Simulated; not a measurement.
# Pr2Sc2S4, PBE: a self-consistent calculation at fixed positions

Program: an electronic-structure code (development build), plane waves with its own PAW datasets. The cell is a known structure type with other elements put in, at an estimated volume. It was generated, and needn't be a real material.

## Input

Lengths are in Å, energies in eV and positions fractional. Keys for the starting density, mixing and convergence are left out.

```yaml
crystal:
  lattice:
    - [2.00055306, 3.46505924, 0.0]
    - [-2.00055306, 3.46505924, 0.0]
    - [0.0, -4.62007831, 13.928396]
  atoms:
    - { symbol: Pr, position: [0.5, 0.5, 0.25], spin: 2.0 }
    - { symbol: Pr, position: [0.5, 0.5, 0.75], spin: -2.0 }
    - { symbol: Sc, position: [0.0, 0.0, 0.0] }
    - { symbol: Sc, position: [0.0, 0.0, 0.5] }
    - { symbol: S, position: [0.23618, 0.23618, 0.35427] }
    - { symbol: S, position: [0.23618, 0.23618, 0.85427] }
    - { symbol: S, position: [0.76382, 0.76382, 0.14573] }
    - { symbol: S, position: [0.76382, 0.76382, 0.64573] }
kpoints:
  mp_grid: { grid: [5, 5, 2], shift: [0.5, 0.5, 0.5] }
magnetization:
  spin_polarized: true
scf:
  occupations: { method: gaussian, width: 0.0112 }
hamiltonian:
  pseudopotentials: { kind: paw }
  xc: pbe
basis:
  ecutwfc: 420
```

## Result

- Free energy: -21761.4384 eV per cell, -2720.1798 eV per atom (its zero depends on the PAW datasets)
- Energy extrapolated to zero smearing: -21761.4381 eV per cell
- Valence electrons: 72
- k-points at the start of the run: 25 (the crystal's symmetry wasn't imposed)
- Spin: collinear
- Total spin moment of the cell: about 0.0 μB

Electrons near each atom are the smooth valence density's integral over a sphere (radii in Å: Pr 1.40, Sc 1.40, S 1.32). The spheres may overlap, only waves up to 11 Å⁻¹ are summed, and the values aren't ionic charges. The spin moments are the program's own, from other spheres that don't overlap.

| Atom | Electrons | Spin moment, μB |
|---|---|---|
| Pr 1 | 10.60 | 2.06 |
| Pr 2 | 10.60 | -2.06 |
| Sc 3 | 9.23 | -0.01 |
| Sc 4 | 9.23 | -0.01 |
| S 5 | 5.41 | -0.02 |
| S 6 | 5.41 | 0.02 |
| S 7 | 5.41 | -0.02 |
| S 8 | 5.41 | 0.02 |

Long-wave Fourier components of the smooth valence density, as its integral over the cell times exp(-iG·r), in electrons:

| h k l | d, Å | Re | Im |
|---|---|---|---|
| 0 0 2 | 6.964 | -7.86 | 0.00 |
| 0 0 4 | 3.482 | 16.3 | 0.00 |
| 0 1 0 | 3.418 | 1.57 | 0.00 |
| 1 0 0 | 3.418 | 1.57 | 0.00 |
| 1 1 -2 | 3.418 | 1.56 | 0.00 |
| 0 1 -2 | 3.289 | 14.1 | 0.00 |
| 1 0 -2 | 3.289 | 14.1 | 0.00 |
| 1 1 0 | 3.289 | 14.1 | 0.00 |
| 0 1 2 | 2.887 | 32.1 | 0.00 |
| 1 0 2 | 2.887 | 32.1 | 0.00 |
| 1 1 -4 | 2.887 | 32.1 | 0.00 |
| 0 1 -4 | 2.667 | 5.53 | 0.00 |
| 1 0 -4 | 2.667 | 5.53 | 0.00 |
| 1 1 2 | 2.667 | 5.52 | 0.00 |

This state isn't known to be the ground state. An open f shell has many self-consistent states, and a run often ends in a higher one.
